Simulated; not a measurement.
# Li4Al4O8, a composed functional: a self-consistent calculation at fixed positions

Program: an electronic-structure code (development build), plane waves with its own PAW datasets. The cell matches entry 4002658 of the Crystallography Open Database, at 1.022 times its volume per atom.

## Input

Lengths are in Å, energies in eV and positions fractional. Keys for the starting density, mixing and convergence are left out.

```yaml
crystal:
  lattice:
    - [5.234724, 0.0, 0.0]
    - [0.0, 5.234724, 0.0]
    - [0.0, 0.0, 6.393082]
  atoms:
    - { symbol: Li, position: [0.8161, 0.8161, 0.0] }
    - { symbol: Li, position: [0.6839, 0.3161, 0.25] }
    - { symbol: Li, position: [0.1839, 0.1839, 0.5] }
    - { symbol: Li, position: [0.3161, 0.6839, 0.75] }
    - { symbol: Al, position: [0.1748, 0.1748, 0.0] }
    - { symbol: Al, position: [0.3252, 0.6748, 0.25] }
    - { symbol: Al, position: [0.8252, 0.8252, 0.5] }
    - { symbol: Al, position: [0.6748, 0.3252, 0.75] }
    - { symbol: O, position: [0.3403, 0.287, 0.7762] }
    - { symbol: O, position: [0.213, 0.8403, 0.0262] }
    - { symbol: O, position: [0.6597, 0.713, 0.2762] }
    - { symbol: O, position: [0.787, 0.1597, 0.5262] }
    - { symbol: O, position: [0.8403, 0.213, 0.9738] }
    - { symbol: O, position: [0.713, 0.6597, 0.7238] }
    - { symbol: O, position: [0.1597, 0.787, 0.4738] }
    - { symbol: O, position: [0.287, 0.3403, 0.2238] }
kpoints:
  mp_grid: { grid: [4, 4, 3], shift: [0.0, 0.0, 0.5] }
magnetization:
  spin_polarized: false
scf:
  occupations: { method: fermi_dirac, width: 0.0529 }
  lower_state_search: "off"
hamiltonian:
  pseudopotentials: { kind: paw }
  xc: { exchange: r2scan, correlation: pbe }
basis:
  ecutwfc: 500
```

## Result

- Free energy: -7557.7461 eV per cell, -472.3591 eV per atom (its zero depends on the PAW datasets)
- Energy extrapolated to zero smearing: -7557.7461 eV per cell
- Valence electrons: 72
- k-points at the start of the run: 12
- Spin: not polarised

Electrons near each atom are the smooth valence density's integral over a sphere (radii in Å: Li 1.40, Al 1.40, O 0.95). The spheres may overlap, only waves up to 11 Å⁻¹ are summed, and the values aren't ionic charges.

| Atom | Electrons |
|---|---|
| Li 1 | 3.24 |
| Li 2 | 3.24 |
| Li 3 | 3.24 |
| Li 4 | 3.24 |
| Al 5 | 4.32 |
| Al 6 | 4.32 |
| Al 7 | 4.32 |
| Al 8 | 4.32 |
| O 9 | 5.89 |
| O 10 | 5.89 |
| O 11 | 5.89 |
| O 12 | 5.89 |
| O 13 | 5.89 |
| O 14 | 5.89 |
| O 15 | 5.89 |
| O 16 | 5.89 |

Long-wave Fourier components of the smooth valence density, as its integral over the cell times exp(-iG·r), in electrons:

| h k l | d, Å | Re | Im |
|---|---|---|---|
| 0 1 1 | 4.050 | 2.43 | -2.43 |
| 0 1 -1 | 4.050 | -2.43 | -2.43 |
| 1 0 1 | 4.050 | -2.43 | -2.43 |
| 1 0 -1 | 4.050 | 2.43 | -2.43 |
| 1 1 0 | 3.701 | 7.14 | 0.00 |
| 1 -1 0 | 3.701 | 7.14 | 0.00 |
| 1 1 1 | 3.203 | 0.00 | -1.99 |
| 1 1 -1 | 3.203 | 0.00 | -1.99 |
| 1 -1 1 | 3.203 | 1.99 | 0.00 |
| 1 -1 -1 | 3.203 | -1.99 | 0.00 |
| 0 1 2 | 2.728 | 16.1 | 0.00 |
| 0 1 -2 | 2.728 | 16.1 | 0.00 |
| 1 0 2 | 2.728 | 16.1 | 0.00 |
| 1 0 -2 | 2.728 | 16.1 | 0.00 |

This state isn't known to be the ground state.
